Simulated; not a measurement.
# Pt4Si4Yb2, r2SCAN: a self-consistent calculation at fixed positions

Program: an electronic-structure code (development build), plane waves with its own PAW datasets. The cell is strained, with displaced atoms. It was generated, and needn't be a real material.

## Input

Lengths are in Å, energies in eV and positions fractional. Keys for the starting density, mixing and convergence are left out.

```yaml
crystal:
  lattice:
    - [-2.080196, 2.073542, 4.911988]
    - [3.987793, 0.019954, -0.080101]
    - [2.120104, 6.085601, -4.839218]
  atoms:
    - { symbol: Pt, position: [0.136942, 0.263683, 0.633096] }
    - { symbol: Pt, position: [0.647717, 0.290508, 0.135727] }
    - { symbol: Pt, position: [0.362039, 0.743737, 0.874602] }
    - { symbol: Pt, position: [0.919527, 0.805466, 0.377485] }
    - { symbol: Si, position: [0.005066, 0.36434, 0.293279] }
    - { symbol: Si, position: [0.508344, 0.349993, 0.775274] }
    - { symbol: Si, position: [0.44355, 0.652411, 0.189842] }
    - { symbol: Si, position: [0.933637, 0.628391, 0.675796] }
    - { symbol: Yb, position: [0.992673, 0.006131, 0.003855] }
    - { symbol: Yb, position: [0.472348, 0.917531, 0.50993] }
kpoints:
  mp_grid: { grid: [4, 5, 3], shift: [0.5, 0.5, 0.0] }
magnetization:
  spin_polarized: false
scf:
  occupations: { method: fermi_dirac }
  lower_state_search: standard
hamiltonian:
  pseudopotentials: { kind: paw }
  xc: r2scan
basis:
  ecutwfc: 500
```

## Result

- Free energy: -80319.7219 eV per cell, -8031.9722 eV per atom (its zero depends on the PAW datasets)
- Energy extrapolated to zero smearing: -80319.5878 eV per cell
- Valence electrons: 136
- k-points at the start of the run: 30
- Spin: not polarised

Electrons near each atom are the smooth valence density's integral over a sphere (radii in Å: Pt 1.40, Si 1.40, Yb 1.40). The spheres may overlap, only waves up to 11 Å⁻¹ are summed, and the values aren't ionic charges.

| Atom | Electrons |
|---|---|
| Pt 1 | 17.82 |
| Pt 2 | 17.71 |
| Pt 3 | 17.55 |
| Pt 4 | 17.75 |
| Si 5 | 5.47 |
| Si 6 | 4.83 |
| Si 7 | 3.92 |
| Si 8 | 4.20 |
| Yb 9 | 22.11 |
| Yb 10 | 22.23 |

Long-wave Fourier components of the smooth valence density, as its integral over the cell times exp(-iG·r), in electrons:

| h k l | d, Å | Re | Im |
|---|---|---|---|
| 0 0 1 | 7.472 | -0.99 | 0.83 |
| 1 0 0 | 5.113 | 4.41 | -5.96 |
| 1 0 -1 | 4.850 | -19.1 | 10.3 |
| 1 0 1 | 3.785 | 35.1 | 1.64 |
| 1 -1 -1 | 3.739 | 32.5 | -3.30 |
| 0 0 2 | 3.736 | 28.3 | -4.21 |
| 0 1 0 | 3.635 | 29.3 | 8.01 |
| 1 -1 0 | 3.535 | 1.82 | 6.97 |
| 0 1 1 | 3.518 | -2.93 | -10.0 |
| 1 0 -2 | 3.479 | -2.47 | -6.08 |
| 1 -1 -2 | 3.181 | 2.03 | 6.83 |
| 0 1 -1 | 3.067 | -1.00 | -7.06 |
| 0 1 2 | 2.865 | -5.87 | 15.1 |
| 1 -1 1 | 2.836 | -7.52 | -5.31 |

This state isn't known to be the ground state.
